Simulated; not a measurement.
# Yb2Zn2Sn2, PBE: a self-consistent calculation at fixed positions

Program: an electronic-structure code (development build), plane waves with its own PAW datasets. The cell matches entry 1527807 of the Crystallography Open Database, at 0.994 times its volume per atom.

## Input

Lengths are in Å, energies in eV and positions fractional. Keys for the starting density, mixing and convergence are left out.

```yaml
crystal:
  lattice:
    - [4.63921953, 0.0, 0.0]
    - [-2.31960977, 4.01767987, 0.0]
    - [0.0, 0.0, 7.46027215]
  atoms:
    - { symbol: Yb, position: [0.0, 0.0, 0.25] }
    - { symbol: Yb, position: [0.0, 0.0, 0.75] }
    - { symbol: Zn, position: [0.3333, 0.6667, 0.0619] }
    - { symbol: Zn, position: [0.6666, 0.3333, 0.5619] }
    - { symbol: Sn, position: [0.3333, 0.6667, 0.4778] }
    - { symbol: Sn, position: [0.6666, 0.3333, 0.9778] }
kpoints:
  mp_grid: { grid: [5, 5, 3], shift: [0.0, 0.0, 0.5] }
magnetization:
  spin_polarized: true
scf:
  occupations: { method: methfessel_paxton, width: 0.0258 }
hamiltonian:
  pseudopotentials: { kind: paw }
  xc: pbe
basis:
  ecutwfc: 420
```

## Result

- Free energy: -46279.6032 eV per cell, -7713.2672 eV per atom (its zero depends on the PAW datasets)
- Energy extrapolated to zero smearing: -46279.6030 eV per cell
- Valence electrons: 100
- k-points at the start of the run: 24
- Spin: collinear
- Total spin moment of the cell: about 0.2 μB

Electrons near each atom are the smooth valence density's integral over a sphere (radii in Å: Yb 1.40, Zn 1.40, Sn 1.40). The spheres may overlap, only waves up to 11 Å⁻¹ are summed, and the values aren't ionic charges. The spin moments are the program's own, from other spheres that don't overlap.

| Atom | Electrons | Spin moment, μB |
|---|---|---|
| Yb 1 | 22.05 | 0.07 |
| Yb 2 | 22.05 | 0.07 |
| Zn 3 | 11.27 | 0.00 |
| Zn 4 | 11.27 | 0.00 |
| Sn 5 | 12.35 | 0.00 |
| Sn 6 | 12.35 | 0.00 |

Long-wave Fourier components of the smooth valence density, as its integral over the cell times exp(-iG·r), in electrons:

| h k l | d, Å | Re | Im |
|---|---|---|---|
| 1 -1 0 | 4.018 | 18.1 | -0.01 |
| 1 0 0 | 4.018 | 18.1 | -0.01 |
| 0 1 0 | 4.018 | 18.1 | 0.00 |
| 0 0 2 | 3.730 | -4.84 | -7.89 |
| 1 -1 1 | 3.537 | 8.30 | -1.28 |
| 1 -1 -1 | 3.537 | -8.30 | -1.28 |
| 1 0 1 | 3.537 | -8.30 | 1.28 |
| 1 0 -1 | 3.537 | 8.30 | 1.28 |
| 0 1 1 | 3.537 | 8.30 | -1.28 |
| 0 1 -1 | 3.537 | -8.30 | -1.28 |
| 1 0 2 | 2.734 | -43.9 | 3.52 |
| 1 0 -2 | 2.734 | -43.8 | -3.53 |
| 1 -1 2 | 2.734 | -43.9 | 3.52 |
| 1 -1 -2 | 2.734 | -43.8 | -3.53 |

This state isn't known to be the ground state.
